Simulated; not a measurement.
# NaCl3, a composed functional: a self-consistent calculation at fixed positions

Program: an electronic-structure code (development build), plane waves with its own PAW datasets. The system is an isolated atom, molecule or cluster in a periodic box.

## Input

Lengths are in Å, energies in eV and positions fractional. Keys for the starting density, mixing and convergence are left out.

```yaml
crystal:
  lattice:
    - [14.169457, 0.0, 0.0]
    - [0.0, 14.169457, 0.0]
    - [0.0, 0.0, 14.169457]
  atoms:
    - { symbol: Na, position: [0.5, 0.5, 0.5] }
    - { symbol: Cl, position: [0.671999892, 0.5, 0.570660447] }
    - { symbol: Cl, position: [0.414000054, 0.648956276, 0.570660447] }
    - { symbol: Cl, position: [0.414000054, 0.351043724, 0.570660447] }
kpoints:
  mp_grid: { grid: [1, 1, 1], shift: [0, 0, 0] }
magnetization:
  spin_polarized: false
scf:
  occupations: { method: fermi_dirac }
hamiltonian:
  pseudopotentials: { kind: paw }
  xc: { exchange: pbe, correlation: pbe, exx: { coeff: 0.43 } }
basis:
  ecutwfc: 420
```

## Result

- Free energy: -4727.6479 eV per cell, -1181.9120 eV per atom (its zero depends on the PAW datasets)
- Valence electrons: 30
- k-points at the start of the run: 1
- Spin: not polarised

Electrons near each atom are the smooth valence density's integral over a sphere (radii in Å: Na 1.40, Cl 1.28). The spheres may overlap, only waves up to 11 Å⁻¹ are summed, and the values aren't ionic charges.

| Atom | Electrons |
|---|---|
| Na 1 | 8.24 |
| Cl 2 | 5.97 |
| Cl 3 | 5.97 |
| Cl 4 | 5.97 |

Long-wave Fourier components of the smooth valence density, as its integral over the cell times exp(-iG·r), in electrons:

| h k l | d, Å | Re | Im |
|---|---|---|---|
| 0 0 1 | 14.169 | -27.1 | 8.98 |
| 0 1 0 | 14.169 | -23.5 | 0.00 |
| 1 0 0 | 14.169 | -23.5 | -1.03 |
| 0 1 1 | 10.019 | 21.5 | -6.36 |
| 0 1 -1 | 10.019 | 21.5 | 6.36 |
| 1 0 1 | 10.019 | 21.9 | -5.46 |
| 1 0 -1 | 10.019 | 21.1 | 7.25 |
| 1 1 0 | 10.019 | 18.3 | -1.84 |
| 1 -1 0 | 10.019 | 18.3 | -1.84 |
| 1 1 1 | 8.181 | -16.1 | 5.83 |
| 1 1 -1 | 8.181 | -17.6 | -2.61 |
| 1 -1 1 | 8.181 | -16.1 | 5.83 |
| 1 -1 -1 | 8.181 | -17.6 | -2.61 |
| 0 0 2 | 7.085 | 19.9 | -14.6 |

This state isn't known to be the ground state.
